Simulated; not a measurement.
# Ir4Lu4Si4, r2SCAN: a self-consistent calculation at fixed positions

Program: an electronic-structure code (development build), plane waves with its own PAW datasets. The cell is strained, with displaced atoms. It was generated, and needn't be a real material.

## Input

Lengths are in Å, energies in eV and positions fractional. Keys for the starting density, mixing and convergence are left out.

```yaml
crystal:
  lattice:
    - [6.474623, 0.200168, -0.082399]
    - [0.124472, 4.16646, -0.026028]
    - [-0.092153, -0.046811, 7.037895]
  atoms:
    - { symbol: Ir, position: [0.316681, 0.27561, 0.435943] }
    - { symbol: Ir, position: [0.154261, 0.712179, 0.924784] }
    - { symbol: Ir, position: [0.84672, 0.181839, 0.060767] }
    - { symbol: Ir, position: [0.668723, 0.749933, 0.55205] }
    - { symbol: Lu, position: [0.993895, 0.216083, 0.691481] }
    - { symbol: Lu, position: [0.50041, 0.794596, 0.158265] }
    - { symbol: Lu, position: [0.467241, 0.290077, 0.850847] }
    - { symbol: Lu, position: [0.001963, 0.733193, 0.31017] }
    - { symbol: Si, position: [0.205233, 0.268662, 0.118041] }
    - { symbol: Si, position: [0.268915, 0.736993, 0.631786] }
    - { symbol: Si, position: [0.736596, 0.277751, 0.395374] }
    - { symbol: Si, position: [0.804772, 0.745188, 0.876186] }
kpoints:
  mp_grid: { grid: [3, 4, 3], shift: [0.0, 0.5, 0.5] }
magnetization:
  spin_polarized: false
scf:
  occupations: { method: fermi_dirac, width: 0.0241 }
  lower_state_search: "off"
hamiltonian:
  pseudopotentials: { kind: paw }
  xc: r2scan
basis:
  ecutwfc: 500
```

## Result

- Free energy: -109335.6912 eV per cell, -9111.3076 eV per atom (its zero depends on the PAW datasets)
- Energy extrapolated to zero smearing: -109335.6868 eV per cell
- Valence electrons: 184
- k-points at the start of the run: 18
- Spin: not polarised

Electrons near each atom are the smooth valence density's integral over a sphere (radii in Å: Ir 1.40, Lu 1.40, Si 1.40). The spheres may overlap, only waves up to 11 Å⁻¹ are summed, and the values aren't ionic charges.

| Atom | Electrons |
|---|---|
| Ir 1 | 16.24 |
| Ir 2 | 16.73 |
| Ir 3 | 16.48 |
| Ir 4 | 16.28 |
| Lu 5 | 23.31 |
| Lu 6 | 23.14 |
| Lu 7 | 23.24 |
| Lu 8 | 23.25 |
| Si 9 | 4.31 |
| Si 10 | 4.14 |
| Si 11 | 3.95 |
| Si 12 | 4.27 |

Long-wave Fourier components of the smooth valence density, as its integral over the cell times exp(-iG·r), in electrons:

| h k l | d, Å | Re | Im |
|---|---|---|---|
| 0 0 1 | 7.036 | 8.56 | 0.00 |
| 1 0 0 | 6.464 | 5.42 | -4.73 |
| 1 0 -1 | 4.821 | -15.3 | -4.34 |
| 1 0 1 | 4.701 | -9.00 | -0.73 |
| 0 1 0 | 4.160 | 2.06 | 1.14 |
| 0 1 -1 | 3.600 | -39.6 | 3.46 |
| 1 1 0 | 3.599 | -2.07 | 8.70 |
| 0 1 1 | 3.563 | 46.1 | -6.10 |
| 0 0 2 | 3.518 | -8.30 | 3.67 |
| 1 -1 0 | 3.406 | 8.50 | 9.38 |
| 1 1 -1 | 3.236 | 23.2 | -4.54 |
| 2 0 0 | 3.232 | 44.9 | 7.17 |
| 1 1 1 | 3.173 | 29.1 | 16.6 |
| 1 0 -2 | 3.123 | -37.5 | 2.06 |

This state isn't known to be the ground state.
